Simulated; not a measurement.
# CrF6K2Na, PBE: a self-consistent calculation at fixed positions

Program: an electronic-structure code (development build), plane waves with its own PAW datasets. The cell is strained, with displaced atoms. It was generated, and needn't be a real material.

## Input

Lengths are in Å, energies in eV and positions fractional. Keys for the starting density, mixing and convergence are left out.

```yaml
crystal:
  lattice:
    - [0.022274, 4.174691, 4.299632]
    - [4.323918, -0.047465, 4.369372]
    - [4.253733, 4.174245, 0.02272]
  atoms:
    - { symbol: Cr, position: [0.968808, 0.984801, 5.7e-05] }
    - { symbol: F, position: [0.756385, 0.230275, 0.261317] }
    - { symbol: F, position: [0.224844, 0.813542, 0.20385] }
    - { symbol: F, position: [0.242448, 0.717141, 0.797849] }
    - { symbol: F, position: [0.735809, 0.185115, 0.766997] }
    - { symbol: F, position: [0.222289, 0.244664, 0.765599] }
    - { symbol: F, position: [0.805817, 0.748821, 0.267006] }
    - { symbol: K, position: [0.242578, 0.269764, 0.223771] }
    - { symbol: K, position: [0.786598, 0.751869, 0.750368] }
    - { symbol: Na, position: [0.523858, 0.488178, 0.506453] }
kpoints:
  mp_grid: { grid: [4, 4, 4], shift: [0.5, 0.0, 0.0] }
magnetization:
  spin_polarized: false
scf:
  occupations: { method: fermi_dirac }
  lower_state_search: "off"
hamiltonian:
  pseudopotentials: { kind: paw }
  xc: pbe
basis:
  ecutwfc: 420
```

## Result

- Free energy: -12798.3422 eV per cell, -1279.8342 eV per atom (its zero depends on the PAW datasets)
- Energy extrapolated to zero smearing: -12798.1382 eV per cell
- Valence electrons: 83
- k-points at the start of the run: 32
- Spin: not polarised

Electrons near each atom are the smooth valence density's integral over a sphere (radii in Å: Cr 1.40, F 0.96, K 1.40, Na 1.40). The spheres may overlap, only waves up to 11 Å⁻¹ are summed, and the values aren't ionic charges.

| Atom | Electrons |
|---|---|
| Cr 1 | 13.80 |
| F 2 | 6.67 |
| F 3 | 6.69 |
| F 4 | 6.69 |
| F 5 | 6.72 |
| F 6 | 6.66 |
| F 7 | 6.74 |
| K 8 | 7.82 |
| K 9 | 7.82 |
| Na 10 | 8.56 |

Long-wave Fourier components of the smooth valence density, as its integral over the cell times exp(-iG·r), in electrons:

| h k l | d, Å | Re | Im |
|---|---|---|---|
| 0 1 0 | 4.997 | 7.76 | 0.40 |
| 1 1 1 | 4.923 | 2.81 | 3.08 |
| 1 0 0 | 4.891 | 9.88 | 2.86 |
| 0 0 1 | 4.890 | 8.88 | 0.42 |
| 1 1 0 | 4.322 | 17.3 | 9.15 |
| 0 1 1 | 4.277 | 17.7 | 1.55 |
| 1 0 1 | 4.198 | 17.8 | -6.36 |
| 1 2 1 | 3.073 | 13.0 | 3.79 |
| 0 1 -1 | 3.028 | 16.1 | 3.39 |
| 1 -1 0 | 3.013 | 15.4 | -1.36 |
| 1 0 -1 | 3.008 | 15.1 | -2.53 |
| 2 1 1 | 2.995 | 15.7 | -0.49 |
| 1 1 2 | 2.979 | 14.1 | -2.38 |
| 1 2 0 | 2.623 | 4.21 | 3.94 |

This state isn't known to be the ground state.
